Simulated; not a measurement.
# Sr2CoTaO6, PBE: a self-consistent calculation at fixed positions

Program: an electronic-structure code (development build), plane waves with its own PAW datasets. The cell is a known structure type with other elements put in, at an estimated volume. It was generated, and needn't be a real material.

## Input

Lengths are in Å, energies in eV and positions fractional. Keys for the starting density, mixing and convergence are left out.

```yaml
crystal:
  lattice:
    - [0.0, 5.506626, 0.0]
    - [5.506626, 0.0, 0.0]
    - [2.753313, 2.753313, -3.898757]
  atoms:
    - { symbol: Sr, position: [0.75, 0.25, 0.5] }
    - { symbol: Sr, position: [0.25, 0.75, 0.5] }
    - { symbol: Co, position: [0.0, 0.0, 0.0] }
    - { symbol: Ta, position: [0.5, 0.5, 0.0] }
    - { symbol: O, position: [0.2499, 0.2499, 0.5002] }
    - { symbol: O, position: [0.7501, 0.7501, 0.4998] }
    - { symbol: O, position: [0.2327, 0.2671, 0.0] }
    - { symbol: O, position: [0.2671, 0.7673, 0.0] }
    - { symbol: O, position: [0.7673, 0.7329, 0.0] }
    - { symbol: O, position: [0.7329, 0.2327, 0.0] }
kpoints:
  mp_grid: { grid: [4, 4, 5], shift: [0.5, 0.5, 0.0] }
magnetization:
  spin_polarized: true
  magnetic_field: -33.02
scf:
  occupations: { method: gaussian, width: 0.0187 }
hamiltonian:
  pseudopotentials: { kind: paw }
  xc: pbe
basis:
  ecutwfc: 420
```

## Result

- Free energy: -25561.6428 eV per cell, -2556.1643 eV per atom (its zero depends on the PAW datasets)
- Energy extrapolated to zero smearing: -25561.6428 eV per cell
- Valence electrons: 86
- k-points at the start of the run: 40
- Spin: collinear, with every site's spin moment under 0.01 μB

Electrons near each atom are the smooth valence density's integral over a sphere (radii in Å: Sr 1.40, Co 1.39, Ta 1.40, O 0.95). The spheres may overlap, only waves up to 11 Å⁻¹ are summed, and the values aren't ionic charges.

| Atom | Electrons |
|---|---|
| Sr 1 | 8.07 |
| Sr 2 | 8.07 |
| Co 3 | 17.49 |
| Ta 4 | 12.29 |
| O 5 | 5.75 |
| O 6 | 5.75 |
| O 7 | 5.75 |
| O 8 | 5.75 |
| O 9 | 5.75 |
| O 10 | 5.75 |

Long-wave Fourier components of the smooth valence density, as its integral over the cell times exp(-iG·r), in electrons:

| h k l | d, Å | Re | Im |
|---|---|---|---|
| 0 1 0 | 4.498 | 5.39 | 0.00 |
| 0 1 1 | 4.498 | 5.39 | 0.00 |
| 1 0 0 | 4.498 | 5.39 | 0.00 |
| 1 0 1 | 4.498 | 5.39 | 0.00 |
| 0 0 1 | 3.899 | 20.2 | 0.00 |
| 1 1 1 | 3.894 | 20.0 | 0.00 |
| 1 -1 0 | 3.894 | 20.0 | 0.00 |
| 1 1 0 | 2.755 | 17.3 | 0.00 |
| 1 1 2 | 2.755 | 17.3 | 0.00 |
| 1 -1 1 | 2.755 | 17.3 | 0.00 |
| 1 -1 -1 | 2.755 | 17.3 | 0.00 |
| 0 2 1 | 2.753 | 17.9 | 0.00 |
| 2 0 1 | 2.753 | 17.9 | 0.00 |
| 0 1 2 | 2.350 | 6.16 | 0.00 |

This state isn't known to be the ground state.
